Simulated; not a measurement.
# V2As2, PBE +U: a self-consistent calculation at fixed positions

Program: an electronic-structure code (development build), plane waves with its own PAW datasets. The cell is a known structure type with other elements put in, at an estimated volume. It was generated, and needn't be a real material.

## Input

Lengths are in Å, energies in eV and positions fractional. Keys for the starting density, mixing and convergence are left out.

```yaml
crystal:
  lattice:
    - [5.21095769, 2.60547884, 2.60547884]
    - [2.60547884, 5.21095769, 2.60547884]
    - [2.60547884, 2.60547884, 5.21095769]
  atoms:
    - { symbol: V, position: [0.0, 0.0, 0.0], spin: 2.0 }
    - { symbol: V, position: [0.5, 0.5, 0.5], spin: 2.0 }
    - { symbol: As, position: [0.25, 0.25, 0.25] }
    - { symbol: As, position: [0.75, 0.75, 0.75] }
kpoints:
  mp_grid: { grid: [6, 6, 6], shift: [0.5, 0.5, 0.5] }
magnetization:
  spin_polarized: true
scf:
  occupations: { method: gaussian, width: 0.0336 }
hamiltonian:
  pseudopotentials: { kind: paw }
  xc: pbe
  hubbard:
    projectors: all-electron-ortho-atomic
    sites: [{ species: V, l: d, u_eff: 6.45 }]
basis:
  ecutwfc: 420
```

## Result

- Free energy: -15529.7239 eV per cell, -3882.4310 eV per atom (its zero depends on the PAW datasets)
- Energy extrapolated to zero smearing: -15529.7236 eV per cell
- Valence electrons: 56
- k-points at the start of the run: 108 (the crystal's symmetry wasn't imposed)
- Spin: collinear
- Total spin moment of the cell: about -0.8 μB

Electrons near each atom are the smooth valence density's integral over a sphere (radii in Å: V 1.40, As 1.40). The spheres may overlap, only waves up to 11 Å⁻¹ are summed, and the values aren't ionic charges. The spin moments are the program's own, from other spheres that don't overlap.

| Atom | Electrons | Spin moment, μB |
|---|---|---|
| V 1 | 12.04 | -2.70 |
| V 2 | 11.98 | 2.41 |
| As 3 | 14.35 | -0.11 |
| As 4 | 14.35 | -0.11 |

Long-wave Fourier components of the smooth valence density, as the integral over the cell of the density times exp(-iG·r), in electrons:

| h k l | d, Å | Re | Im |
|---|---|---|---|
| 1 1 1 | 6.017 | 0.04 | 0.00 |
| 0 0 1 | 3.142 | 0.03 | 0.00 |
| 0 1 0 | 3.142 | 0.07 | 0.00 |
| 1 0 0 | 3.142 | 0.03 | 0.00 |
| 1 0 1 | 3.009 | -3.54 | 0.00 |
| 0 1 1 | 3.009 | -3.55 | 0.00 |
| 1 1 0 | 3.009 | -3.55 | 0.00 |
| 2 2 2 | 3.009 | -3.54 | 0.00 |
| 2 1 1 | 2.606 | 33.2 | 0.00 |
| 1 1 2 | 2.606 | 33.2 | 0.00 |
| 1 2 1 | 2.606 | 33.0 | 0.00 |
| 1 2 2 | 2.391 | 0.11 | 0.00 |
| 2 1 2 | 2.391 | 0.03 | 0.00 |
| 2 2 1 | 2.391 | 0.11 | 0.00 |

This state isn't known to be the ground state.
